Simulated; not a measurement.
# PtNb, r2SCAN: a self-consistent calculation at fixed positions

Program: an electronic-structure code (development build), plane waves with its own PAW datasets. The cell is a known structure type with other elements put in, at an estimated volume. It was generated, and needn't be a real material.

## Input

Lengths are in Å, energies in eV and positions fractional. Keys for the starting density, mixing and convergence are left out.

```yaml
crystal:
  lattice:
    - [3.13262954, 0.0, 0.0]
    - [0.0, 3.13262954, 0.0]
    - [0.0, 0.0, 3.51215209]
  atoms:
    - { symbol: Pt, position: [0.0, 0.0, 0.0] }
    - { symbol: Nb, position: [0.5, 0.5, 0.5] }
kpoints:
  mp_grid: { grid: [6, 6, 5], shift: [0.0, 0.0, 0.5] }
magnetization:
  spin_polarized: false
scf:
  occupations: { method: fermi_dirac }
  lower_state_search: "off"
hamiltonian:
  pseudopotentials: { kind: paw }
  xc: r2scan
basis:
  ecutwfc: 500
```

## Result

- Free energy: -17101.2477 eV per cell, -8550.6239 eV per atom (its zero depends on the PAW datasets)
- Energy extrapolated to zero smearing: -17101.2163 eV per cell
- Valence electrons: 31
- k-points at the start of the run: 30
- Spin: not polarised

Electrons near each atom are the smooth valence density's integral over a sphere (radii in Å: Pt 1.40, Nb 1.40). The spheres may overlap, only waves up to 11 Å⁻¹ are summed, and the values aren't ionic charges.

| Atom | Electrons |
|---|---|
| Pt 1 | 17.16 |
| Nb 2 | 11.24 |

Long-wave Fourier components of the smooth valence density, as the integral over the cell of the density times exp(-iG·r), in electrons:

| h k l | d, Å | Re | Im |
|---|---|---|---|
| 0 0 1 | 3.512 | 4.45 | 0.00 |
| 0 1 0 | 3.133 | 4.31 | 0.00 |
| 1 0 0 | 3.133 | 4.31 | 0.00 |
| 0 1 1 | 2.338 | 12.9 | 0.00 |
| 0 1 -1 | 2.338 | 12.9 | 0.00 |
| 1 0 1 | 2.338 | 12.9 | 0.00 |
| 1 0 -1 | 2.338 | 12.9 | 0.00 |
| 1 1 0 | 2.215 | 11.9 | 0.00 |
| 1 -1 0 | 2.215 | 11.9 | 0.00 |
| 1 1 1 | 1.874 | 2.35 | 0.00 |
| 1 1 -1 | 1.874 | 2.35 | 0.00 |
| 1 -1 1 | 1.874 | 2.35 | 0.00 |
| 1 -1 -1 | 1.874 | 2.35 | 0.00 |
| 0 0 2 | 1.756 | 7.77 | 0.00 |

This state isn't known to be the ground state.
